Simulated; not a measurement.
# Mo2Zn6Ge3, r2SCAN: a self-consistent calculation at fixed positions

Program: an electronic-structure code (development build), plane waves with its own PAW datasets. The cell is a known structure type with other elements put in, at an estimated volume. It was generated, and needn't be a real material.

## Input

Lengths are in Å, energies in eV and positions fractional. Keys for the starting density, mixing and convergence are left out.

```yaml
crystal:
  lattice:
    - [3.570029, 6.183472, 0.0]
    - [-3.570029, 6.183472, 0.0]
    - [0.0, 0.0, 3.788681]
  atoms:
    - { symbol: Mo, position: [0.3333, 0.3334, 0.0] }
    - { symbol: Mo, position: [0.6667, 0.6666, 0.0] }
    - { symbol: Zn, position: [0.7128, 0.2872, 0.5] }
    - { symbol: Zn, position: [0.2872, 0.0, 0.5] }
    - { symbol: Zn, position: [0.0, 0.7128, 0.5] }
    - { symbol: Ge, position: [0.3871, 0.6129, 0.5] }
    - { symbol: Ge, position: [0.6129, 0.0, 0.5] }
    - { symbol: Ge, position: [0.0, 0.3871, 0.5] }
    - { symbol: Zn, position: [0.1916, 0.8084, 0.0] }
    - { symbol: Zn, position: [0.8084, 0.0, 0.0] }
    - { symbol: Zn, position: [0.0, 0.1916, 0.0] }
kpoints:
  mp_grid: { grid: [3, 3, 5], shift: [0.0, 0.0, 0.5] }
magnetization:
  spin_polarized: false
scf:
  occupations: { method: fermi_dirac }
  lower_state_search: "off"
hamiltonian:
  pseudopotentials: { kind: paw }
  xc: r2scan
basis:
  ecutwfc: 500
```

## Result

- Free energy: -42792.5495 eV per cell, -3890.2318 eV per atom (its zero depends on the PAW datasets)
- Energy extrapolated to zero smearing: -42792.4231 eV per cell
- Valence electrons: 142
- k-points at the start of the run: 12
- Spin: not polarised

Electrons near each atom are the smooth valence density's integral over a sphere (radii in Å: Mo 1.40, Zn 1.40, Ge 1.40). The spheres may overlap, only waves up to 11 Å⁻¹ are summed, and the values aren't ionic charges.

| Atom | Electrons |
|---|---|
| Mo 1 | 12.32 |
| Mo 2 | 12.32 |
| Zn 3 | 11.59 |
| Zn 4 | 11.59 |
| Zn 5 | 11.59 |
| Ge 6 | 13.38 |
| Ge 7 | 13.38 |
| Ge 8 | 13.38 |
| Zn 9 | 11.84 |
| Zn 10 | 11.84 |
| Zn 11 | 11.84 |

Long-wave Fourier components of the smooth valence density, as its integral over the cell times exp(-iG·r), in electrons:

| h k l | d, Å | Re | Im |
|---|---|---|---|
| 1 0 0 | 6.184 | 6.01 | 0.00 |
| 1 1 0 | 6.184 | 6.01 | 0.00 |
| 0 1 0 | 6.184 | 5.99 | 0.00 |
| 0 0 1 | 3.789 | -13.6 | 0.00 |
| 2 1 0 | 3.570 | -9.15 | -13.3 |
| 1 -1 0 | 3.570 | -9.15 | 13.3 |
| 1 2 0 | 3.570 | -9.15 | 13.3 |
| 1 0 1 | 3.231 | 7.35 | 0.00 |
| 1 0 -1 | 3.231 | 7.35 | 0.00 |
| 1 1 1 | 3.231 | 7.35 | 0.00 |
| 1 1 -1 | 3.231 | 7.35 | 0.00 |
| 0 1 1 | 3.231 | 7.34 | 0.00 |
| 0 1 -1 | 3.231 | 7.34 | 0.00 |
| 2 0 0 | 3.092 | -5.94 | 0.00 |

This state isn't known to be the ground state.
